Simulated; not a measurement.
# IAs4O6Na, r2SCAN: a self-consistent calculation at fixed positions

Program: an electronic-structure code (development build), plane waves with its own PAW datasets. The cell is a known structure type with other elements put in, then strained and with its atoms displaced. It was generated, and needn't be a real material.

## Input

Lengths are in Å, energies in eV and positions fractional. Keys for the starting density, mixing and convergence are left out.

```yaml
crystal:
  lattice:
    - [2.588319, 4.383298, -0.002407]
    - [-2.737284, 4.469303, -0.120902]
    - [0.205734, -0.123606, 9.07262]
  atoms:
    - { symbol: I, position: [0.00361, 0.976752, 0.005925] }
    - { symbol: As, position: [0.329956, 0.329064, 0.204375] }
    - { symbol: As, position: [0.66425, 0.671847, 0.212025] }
    - { symbol: As, position: [0.322759, 0.33703, 0.781406] }
    - { symbol: As, position: [0.659732, 0.67417, 0.799005] }
    - { symbol: O, position: [0.488668, 0.488513, 0.317219] }
    - { symbol: O, position: [0.524119, 0.998248, 0.311837] }
    - { symbol: O, position: [0.999193, 0.495129, 0.307094] }
    - { symbol: O, position: [0.998873, 0.505527, 0.681535] }
    - { symbol: O, position: [0.515315, 0.997617, 0.677347] }
    - { symbol: O, position: [0.526661, 0.494653, 0.666872] }
    - { symbol: Na, position: [0.990058, 0.004343, 0.504664] }
kpoints:
  mp_grid: { grid: [4, 4, 2], shift: [0.0, 0.0, 0.0] }
magnetization:
  spin_polarized: false
scf:
  occupations: { method: fermi_dirac }
  lower_state_search: "off"
hamiltonian:
  pseudopotentials: { kind: paw }
  xc: r2scan
total_charge: -1
basis:
  ecutwfc: 500
```

## Result

- Free energy: -31876.4827 eV per cell, -2656.3736 eV per atom (its zero depends on the PAW datasets)
- Energy extrapolated to zero smearing: -31876.4183 eV per cell
- Valence electrons: 123
- k-points at the start of the run: 20
- Spin: not polarised

Electrons near each atom are the smooth valence density's integral over a sphere (radii in Å: I 1.40, As 1.40, O 0.95, Na 1.40). The spheres may overlap, only waves up to 11 Å⁻¹ are summed, and the values aren't ionic charges.

| Atom | Electrons |
|---|---|
| I 1 | 15.16 |
| As 2 | 15.43 |
| As 3 | 15.32 |
| As 4 | 15.11 |
| As 5 | 14.84 |
| O 6 | 5.86 |
| O 7 | 5.85 |
| O 8 | 5.91 |
| O 9 | 5.85 |
| O 10 | 5.78 |
| O 11 | 5.76 |
| Na 12 | 8.06 |

Long-wave Fourier components of the smooth valence density, as its integral over the cell times exp(-iG·r), in electrons:

| h k l | d, Å | Re | Im |
|---|---|---|---|
| 0 0 1 | 9.063 | 7.35 | -0.82 |
| 0 1 0 | 4.625 | -13.5 | 1.76 |
| 0 0 2 | 4.532 | -41.4 | -3.59 |
| 1 0 0 | 4.496 | -13.8 | 1.22 |
| 1 1 0 | 4.423 | -15.3 | 2.63 |
| 0 1 -1 | 4.210 | 4.29 | 3.36 |
| 1 0 1 | 4.066 | 4.16 | -1.05 |
| 0 1 1 | 4.035 | 3.36 | 2.46 |
| 1 1 -1 | 4.017 | 1.37 | 0.22 |
| 1 0 -1 | 3.990 | 4.14 | -1.35 |
| 1 1 1 | 3.934 | 3.22 | 0.05 |
| 0 1 -2 | 3.325 | 43.2 | 2.39 |
| 1 0 2 | 3.230 | 38.5 | -0.19 |
| 1 1 -2 | 3.208 | 41.7 | 1.07 |

This state isn't known to be the ground state.
